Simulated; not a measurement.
# Ba3Sn3Ag6S12, PBE: a self-consistent calculation at fixed positions

Program: an electronic-structure code (development build), plane waves with its own PAW datasets. The cell is a slab in vacuum. It was generated, and needn't be a real material.

## Input

Lengths are in Å, energies in eV and positions fractional. Keys for the starting density, mixing and convergence are left out.

```yaml
crystal:
  lattice:
    - [6.438678, 0.0, 0.0]
    - [2.688098, 5.828823, 0.0]
    - [0.0, 0.0, 32.42833795]
  atoms:
    - { symbol: Ba, position: [0.615707, 0.596495, 0.40789278] }
    - { symbol: Ba, position: [0.144824, 0.162375, 0.57776619] }
    - { symbol: Ba, position: [0.766043, 0.698876, 0.73788358] }
    - { symbol: Sn, position: [0.29042, 0.310035, 0.32804085] }
    - { symbol: Sn, position: [0.883684, 0.875036, 0.49176653] }
    - { symbol: Sn, position: [0.463925, 0.404349, 0.65804432] }
    - { symbol: Ag, position: [0.936657, 0.938212, 0.35742562] }
    - { symbol: Ag, position: [0.475736, 0.507571, 0.52700052] }
    - { symbol: Ag, position: [0.060511, 0.056774, 0.70045687] }
    - { symbol: Ag, position: [0.701362, 0.690299, 0.29625702] }
    - { symbol: Ag, position: [0.300207, 0.229936, 0.45318469] }
    - { symbol: Ag, position: [0.864998, 0.817941, 0.62624697] }
    - { symbol: S, position: [0.488566, 0.094261, 0.26211643] }
    - { symbol: S, position: [0.060507, 0.658929, 0.4366315] }
    - { symbol: S, position: [0.665934, 0.21627, 0.60087217] }
    - { symbol: S, position: [0.541485, 0.103477, 0.38682308] }
    - { symbol: S, position: [0.103923, 0.687633, 0.55052001] }
    - { symbol: S, position: [0.681859, 0.239145, 0.72259544] }
    - { symbol: S, position: [0.319087, 0.694248, 0.3243632] }
    - { symbol: S, position: [0.860568, 0.291476, 0.48800771] }
    - { symbol: S, position: [0.466209, 0.819545, 0.65229827] }
    - { symbol: S, position: [0.955762, 0.301847, 0.33111555] }
    - { symbol: S, position: [0.50526, 0.872474, 0.49829394] }
    - { symbol: S, position: [0.101334, 0.461148, 0.66679828] }
kpoints:
  mp_grid: { grid: [3, 3, 1], shift: [0.5, 0.5, 0.0] }
magnetization:
  spin_polarized: false
scf:
  occupations: { method: fermi_dirac, width: 0.0305 }
  lower_state_search: "off"
hamiltonian:
  pseudopotentials: { kind: paw }
  xc: pbe
efield:
  axis: 3
  dipole_correction: true
basis:
  ecutwfc: 420
```

## Result

- Free energy: -92301.9406 eV per cell, -3845.9142 eV per atom (its zero depends on the PAW datasets)
- Energy extrapolated to zero smearing: -92301.9149 eV per cell
- Valence electrons: 258
- k-points at the start of the run: 5
- Spin: not polarised

Electrons near each atom are the smooth valence density's integral over a sphere (radii in Å: Ba 1.40, Sn 1.40, Ag 1.40, S 1.32). The spheres may overlap, only waves up to 11 Å⁻¹ are summed, and the values aren't ionic charges.

| Atom | Electrons |
|---|---|
| Ba 1 | 7.34 |
| Ba 2 | 7.32 |
| Ba 3 | 7.30 |
| Sn 4 | 12.40 |
| Sn 5 | 12.41 |
| Sn 6 | 12.47 |
| Ag 7 | 17.99 |
| Ag 8 | 18.08 |
| Ag 9 | 17.99 |
| Ag 10 | 17.89 |
| Ag 11 | 17.97 |
| Ag 12 | 18.02 |
| S 13 | 5.06 |
| S 14 | 5.41 |
| S 15 | 5.42 |
| S 16 | 5.36 |
| S 17 | 5.46 |
| S 18 | 5.36 |
| S 19 | 5.24 |
| S 20 | 5.22 |
| S 21 | 5.20 |
| S 22 | 5.48 |
| S 23 | 5.33 |
| S 24 | 5.48 |

Long-wave Fourier components of the smooth valence density, as its integral over the cell times exp(-iG·r), in electrons:

| h k l | d, Å | Re | Im |
|---|---|---|---|
| 0 0 1 | 32.428 | -165 | 2.10 |
| 0 0 2 | 16.214 | -1.48 | 2.52 |
| 0 0 3 | 10.809 | 61.3 | -5.20 |
| 0 0 4 | 8.107 | -1.24 | 0.67 |
| 0 0 5 | 6.486 | -57.0 | -0.29 |
| 1 0 0 | 5.847 | 3.78 | 12.0 |
| 0 1 0 | 5.829 | 8.65 | 6.23 |
| 1 0 1 | 5.754 | -1.55 | 13.9 |
| 1 0 -1 | 5.754 | 0.87 | -12.9 |
| 0 1 1 | 5.737 | 3.12 | 1.68 |
| 0 1 -1 | 5.737 | -6.53 | -5.52 |
| 1 0 2 | 5.500 | -6.98 | -19.2 |
| 1 0 -2 | 5.500 | -12.0 | -14.3 |
| 0 1 2 | 5.485 | -7.98 | -2.31 |

This state isn't known to be the ground state.
